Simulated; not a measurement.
# Mg2N4Be4, PBE: a self-consistent calculation at fixed positions

Program: an electronic-structure code (development build), plane waves with its own PAW datasets. The cell is strained, with displaced atoms. It was generated, and needn't be a real material.

## Input

Lengths are in Å, energies in eV and positions fractional. Keys for the starting density, mixing and convergence are left out.

```yaml
crystal:
  lattice:
    - [4.468128, 2.569652, 0.015661]
    - [-1.508383, 2.602573, -0.021301]
    - [1.51169, 2.562137, 4.969552]
  atoms:
    - { symbol: Mg, position: [0.000479, 0.011371, 0.979965] }
    - { symbol: Mg, position: [0.501019, 0.510494, 0.994328] }
    - { symbol: "N", position: [0.039087, 0.339578, 0.289401] }
    - { symbol: "N", position: [0.502486, 0.889839, 0.285169] }
    - { symbol: "N", position: [0.478142, 0.092302, 0.718213] }
    - { symbol: "N", position: [0.967733, 0.640896, 0.732785] }
    - { symbol: Be, position: [0.359234, 0.751962, 0.612255] }
    - { symbol: Be, position: [0.843726, 0.253952, 0.617202] }
    - { symbol: Be, position: [0.132703, 0.817386, 0.354923] }
    - { symbol: Be, position: [0.678318, 0.22997, 0.383953] }
kpoints:
  mp_grid: { grid: [4, 6, 4], shift: [0.0, 0.5, 0.0] }
magnetization:
  spin_polarized: false
scf:
  occupations: { method: fermi_dirac }
  lower_state_search: "off"
hamiltonian:
  pseudopotentials: { kind: paw }
  xc: pbe
basis:
  ecutwfc: 420
```

## Result

- Free energy: -5763.2167 eV per cell, -576.3217 eV per atom (its zero depends on the PAW datasets)
- Energy extrapolated to zero smearing: -5763.2167 eV per cell
- Valence electrons: 48
- k-points at the start of the run: 48
- Spin: not polarised

Electrons near each atom are the smooth valence density's integral over a sphere (radii in Å: Mg 1.40, N 1.02, Be 1.31). The spheres may overlap, only waves up to 11 Å⁻¹ are summed, and the values aren't ionic charges.

| Atom | Electrons |
|---|---|
| Mg 1 | 9.63 |
| Mg 2 | 9.71 |
| N 3 | 5.24 |
| N 4 | 5.11 |
| N 5 | 5.21 |
| N 6 | 5.09 |
| Be 7 | 4.04 |
| Be 8 | 3.84 |
| Be 9 | 3.86 |
| Be 10 | 3.78 |

Long-wave Fourier components of the smooth valence density, as the integral over the cell of the density times exp(-iG·r), in electrons:

| h k l | d, Å | Re | Im |
|---|---|---|---|
| 0 0 1 | 4.972 | 9.92 | 1.35 |
| 1 0 1 | 4.588 | -1.07 | 0.74 |
| 1 0 0 | 4.565 | -0.07 | -0.41 |
| 0 1 0 | 2.891 | 1.82 | -0.06 |
| 0 1 1 | 2.868 | -2.15 | 0.69 |
| 1 0 2 | 2.796 | -0.02 | 2.68 |
| 1 0 -1 | 2.780 | 1.18 | -0.47 |
| 1 -1 0 | 2.602 | 4.92 | 1.04 |
| 1 1 1 | 2.594 | 7.64 | -0.02 |
| 2 0 1 | 2.577 | 6.83 | 1.05 |
| 0 0 2 | 2.486 | 1.97 | 3.02 |
| 1 -1 1 | 2.320 | 22.2 | 0.88 |
| 1 1 0 | 2.309 | 4.74 | -1.76 |
| 2 0 2 | 2.294 | 5.06 | 2.21 |

This state isn't known to be the ground state.
